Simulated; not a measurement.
# F4Ni2, r2SCAN +U: a self-consistent calculation at fixed positions

Program: an electronic-structure code (development build), plane waves with its own PAW datasets. The cell is a known structure type with other elements put in, at an estimated volume. It was generated, and needn't be a real material.

## Input

Lengths are in Å, energies in eV and positions fractional. Keys for the starting density, mixing and convergence are left out.

```yaml
crystal:
  lattice:
    - [4.6944414, 0.0, 0.0]
    - [0.0, 4.6944414, 0.0]
    - [0.0, 0.0, 3.19772404]
  atoms:
    - { symbol: F, position: [0.3046, 0.3046, 0.0] }
    - { symbol: F, position: [0.1954, 0.8046, 0.5] }
    - { symbol: F, position: [0.6954, 0.6954, 0.0] }
    - { symbol: F, position: [0.8046, 0.1954, 0.5] }
    - { symbol: Ni, position: [0.0, 0.0, 0.0], spin: 2.0 }
    - { symbol: Ni, position: [0.5, 0.5, 0.5], spin: 2.0 }
kpoints:
  mp_grid: { grid: [4, 4, 6], shift: [0.0, 0.0, 0.5] }
magnetization:
  spin_polarized: true
scf:
  occupations: { method: fermi_dirac }
  lower_state_search: full
hamiltonian:
  pseudopotentials: { kind: paw }
  xc: r2scan
  hubbard:
    projectors: all-electron-ortho-atomic
    sites: [{ species: Ni, l: d, u_eff: 2.27 }]
total_charge: -2
basis:
  ecutwfc: 500
```

## Result

- Free energy: -14912.4648 eV per cell, -2485.4108 eV per atom (its zero depends on the PAW datasets)
- Energy extrapolated to zero smearing: -14912.4567 eV per cell
- Valence electrons: 66
- k-points at the start of the run: 48 (the crystal's symmetry wasn't imposed)
- Spin: collinear
- Total spin moment of the cell: about 0.0 μB

Electrons near each atom are the smooth valence density's integral over a sphere (radii in Å: F 0.96, Ni 1.38). The spheres may overlap, only waves up to 11 Å⁻¹ are summed, and the values aren't ionic charges. The spin moments are the program's own, from other spheres that don't overlap.

| Atom | Electrons | Spin moment, μB |
|---|---|---|
| F 1 | 6.83 | -0.01 |
| F 2 | 6.83 | 0.01 |
| F 3 | 6.83 | -0.01 |
| F 4 | 6.83 | 0.01 |
| Ni 5 | 18.01 | -0.92 |
| Ni 6 | 18.01 | 0.92 |

Long-wave Fourier components of the smooth valence density, as its integral over the cell times exp(-iG·r), in electrons:

| h k l | d, Å | Re | Im |
|---|---|---|---|
| 1 1 0 | 3.320 | 31.2 | 0.00 |
| 1 -1 0 | 3.320 | 31.2 | 0.00 |
| 0 1 1 | 2.643 | 18.9 | 0.00 |
| 0 1 -1 | 2.643 | 18.9 | 0.00 |
| 1 0 1 | 2.643 | 18.9 | 0.00 |
| 1 0 -1 | 2.643 | 18.9 | 0.00 |
| 0 2 0 | 2.347 | 9.59 | 0.00 |
| 2 0 0 | 2.347 | 9.59 | 0.00 |
| 1 1 1 | 2.303 | -16.3 | 0.00 |
| 1 1 -1 | 2.303 | -16.3 | 0.00 |
| 1 -1 1 | 2.303 | 16.3 | 0.00 |
| 1 -1 -1 | 2.303 | 16.3 | 0.00 |
| 1 2 0 | 2.099 | 10.3 | 0.00 |
| 1 -2 0 | 2.099 | -10.3 | 0.00 |

This state isn't known to be the ground state.
